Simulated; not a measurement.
# BaSb2O6, a composed functional: a self-consistent calculation at fixed positions

Program: an electronic-structure code (development build), plane waves with its own PAW datasets. The cell is strained, with displaced atoms. It was generated, and needn't be a real material.

## Input

Lengths are in Å, energies in eV and positions fractional. Keys for the starting density, mixing and convergence are left out.

```yaml
crystal:
  lattice:
    - [2.63424, 4.538122, 0.001441]
    - [-2.608124, 4.523044, 0.017553]
    - [-0.017498, 0.01191, 5.685288]
  atoms:
    - { symbol: Ba, position: [0.003316, 0.979933, 0.002827] }
    - { symbol: Sb, position: [0.330939, 0.335334, 0.497978] }
    - { symbol: Sb, position: [0.674341, 0.670278, 0.498522] }
    - { symbol: O, position: [0.376712, 0.592994, 0.31285] }
    - { symbol: O, position: [0.929384, 0.382298, 0.313224] }
    - { symbol: O, position: [0.587972, 0.988097, 0.310085] }
    - { symbol: O, position: [0.982917, 0.6061, 0.707919] }
    - { symbol: O, position: [0.618938, 0.382607, 0.680447] }
    - { symbol: O, position: [0.420858, 0.00612, 0.706191] }
kpoints:
  mp_grid: { grid: [4, 4, 3], shift: [0.5, 0.0, 0.0] }
magnetization:
  spin_polarized: false
scf:
  occupations: { method: gaussian, width: 0.0571 }
  lower_state_search: "off"
hamiltonian:
  pseudopotentials: { kind: paw }
  xc: { exchange: { pbe: 0.77, rpw86: 0.23 }, correlation: pbesol }
basis:
  ecutwfc: 420
```

## Result

- Free energy: -22404.3066 eV per cell, -2489.3674 eV per atom (its zero depends on the PAW datasets)
- Energy extrapolated to zero smearing: -22404.3066 eV per cell
- Valence electrons: 76
- k-points at the start of the run: 24
- Spin: not polarised

Electrons near each atom are the smooth valence density's integral over a sphere (radii in Å: Ba 1.40, Sb 1.40, O 0.95). The spheres may overlap, only waves up to 11 Å⁻¹ are summed, and the values aren't ionic charges.

| Atom | Electrons |
|---|---|
| Ba 1 | 7.35 |
| Sb 2 | 14.23 |
| Sb 3 | 14.77 |
| O 4 | 5.87 |
| O 5 | 5.83 |
| O 6 | 5.89 |
| O 7 | 5.80 |
| O 8 | 5.83 |
| O 9 | 5.80 |

Long-wave Fourier components of the smooth valence density, as the integral over the cell of the density times exp(-iG·r), in electrons:

| h k l | d, Å | Re | Im |
|---|---|---|---|
| 0 0 1 | 5.685 | -29.3 | -0.02 |
| 1 0 0 | 4.549 | -11.6 | 3.14 |
| 1 1 0 | 4.530 | -11.5 | -0.07 |
| 0 1 0 | 4.526 | -11.2 | 0.14 |
| 1 0 -1 | 3.558 | 16.5 | -1.95 |
| 0 1 1 | 3.554 | 16.6 | 1.50 |
| 1 1 1 | 3.550 | 14.0 | -1.85 |
| 1 0 1 | 3.546 | 16.2 | -1.30 |
| 1 1 -1 | 3.536 | 17.1 | 3.11 |
| 0 1 -1 | 3.528 | 16.5 | 0.85 |
| 0 0 2 | 2.843 | 0.20 | 1.62 |
| 2 1 0 | 2.624 | 13.9 | -3.66 |
| 1 -1 0 | 2.621 | 5.58 | -1.79 |
| 1 2 0 | 2.611 | 3.54 | -1.43 |

This state isn't known to be the ground state.
